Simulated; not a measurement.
# GdPd3BAg2Hg4Ti2, PBE: a self-consistent calculation at fixed positions

Program: an electronic-structure code (development build), plane waves with its own PAW datasets. The cell is a stack of two films. It was generated, and needn't be a real material.

## Input

Lengths are in Å, energies in eV and positions fractional. Keys for the starting density, mixing and convergence are left out.

```yaml
crystal:
  lattice:
    - [4.054107, -0.138919, -0.017058]
    - [-0.138919, 4.043284, 0.022432]
    - [-0.053212, 0.069978, 12.485628]
  atoms:
    - { symbol: Gd, position: [0.140418, 0.652102, 0.076056] }
    - { symbol: Pd, position: [0.131126, 0.160046, 0.241691] }
    - { symbol: Pd, position: [0.601302, 0.635408, 0.240946] }
    - { symbol: Pd, position: [0.622907, 0.143546, 0.079544] }
    - { symbol: B, position: [0.631567, 0.16034, 0.234481] }
    - { symbol: Ag, position: [0.40694, 0.622634, 0.578364] }
    - { symbol: Ag, position: [0.397467, 0.617895, 0.886335] }
    - { symbol: Hg, position: [0.401234, 0.139801, 0.417406] }
    - { symbol: Hg, position: [0.394759, 0.110966, 0.726123] }
    - { symbol: Hg, position: [0.905126, 0.631206, 0.405847] }
    - { symbol: Hg, position: [0.901866, 0.6148, 0.731291] }
    - { symbol: Ti, position: [0.883828, 0.116248, 0.570666] }
    - { symbol: Ti, position: [0.894958, 0.12567, 0.885047] }
kpoints:
  mp_grid: { grid: [5, 5, 2], shift: [0.0, 0.5, 0.0] }
magnetization:
  spin_polarized: false
scf:
  occupations: { method: fermi_dirac }
  lower_state_search: "off"
hamiltonian:
  pseudopotentials: { kind: paw }
  xc: pbe
basis:
  ecutwfc: 420
```

## Result

- Free energy: -105829.9683 eV per cell, -8140.7668 eV per atom (its zero depends on the PAW datasets)
- Energy extrapolated to zero smearing: -105829.4108 eV per cell
- Valence electrons: 217
- k-points at the start of the run: 26
- Spin: not polarised

Electrons near each atom are the smooth valence density's integral over a sphere (radii in Å: Gd 1.40, Pd 1.40, B 1.15, Ag 1.40, Hg 1.40, Ti 1.40). The spheres may overlap, only waves up to 11 Å⁻¹ are summed, and the values aren't ionic charges.

| Atom | Electrons |
|---|---|
| Gd 1 | 16.14 |
| Pd 2 | 17.89 |
| Pd 3 | 17.95 |
| Pd 4 | 17.69 |
| B 5 | 3.65 |
| Ag 6 | 18.38 |
| Ag 7 | 18.35 |
| Hg 8 | 18.98 |
| Hg 9 | 18.98 |
| Hg 10 | 18.93 |
| Hg 11 | 18.97 |
| Ti 12 | 10.96 |
| Ti 13 | 10.86 |

Long-wave Fourier components of the smooth valence density, as its integral over the cell times exp(-iG·r), in electrons:

| h k l | d, Å | Re | Im |
|---|---|---|---|
| 0 0 1 | 12.485 | -9.25 | -2.66 |
| 0 0 2 | 6.242 | -15.5 | -3.04 |
| 0 0 3 | 4.162 | -4.26 | -12.1 |
| 1 0 0 | 4.047 | -15.1 | -7.54 |
| 0 1 0 | 4.036 | -8.85 | 4.75 |
| 1 0 -1 | 3.859 | -3.92 | 2.60 |
| 0 1 1 | 3.852 | -7.35 | -4.34 |
| 1 0 1 | 3.841 | 4.05 | -2.69 |
| 0 1 -1 | 3.828 | 8.37 | 3.92 |
| 1 0 -2 | 3.408 | -3.84 | -5.88 |
| 0 1 2 | 3.406 | -1.82 | -0.55 |
| 1 0 2 | 3.384 | -2.85 | 1.93 |
| 0 1 -2 | 3.373 | 0.98 | 6.93 |
| 0 0 4 | 3.121 | -3.41 | 4.22 |

This state isn't known to be the ground state.
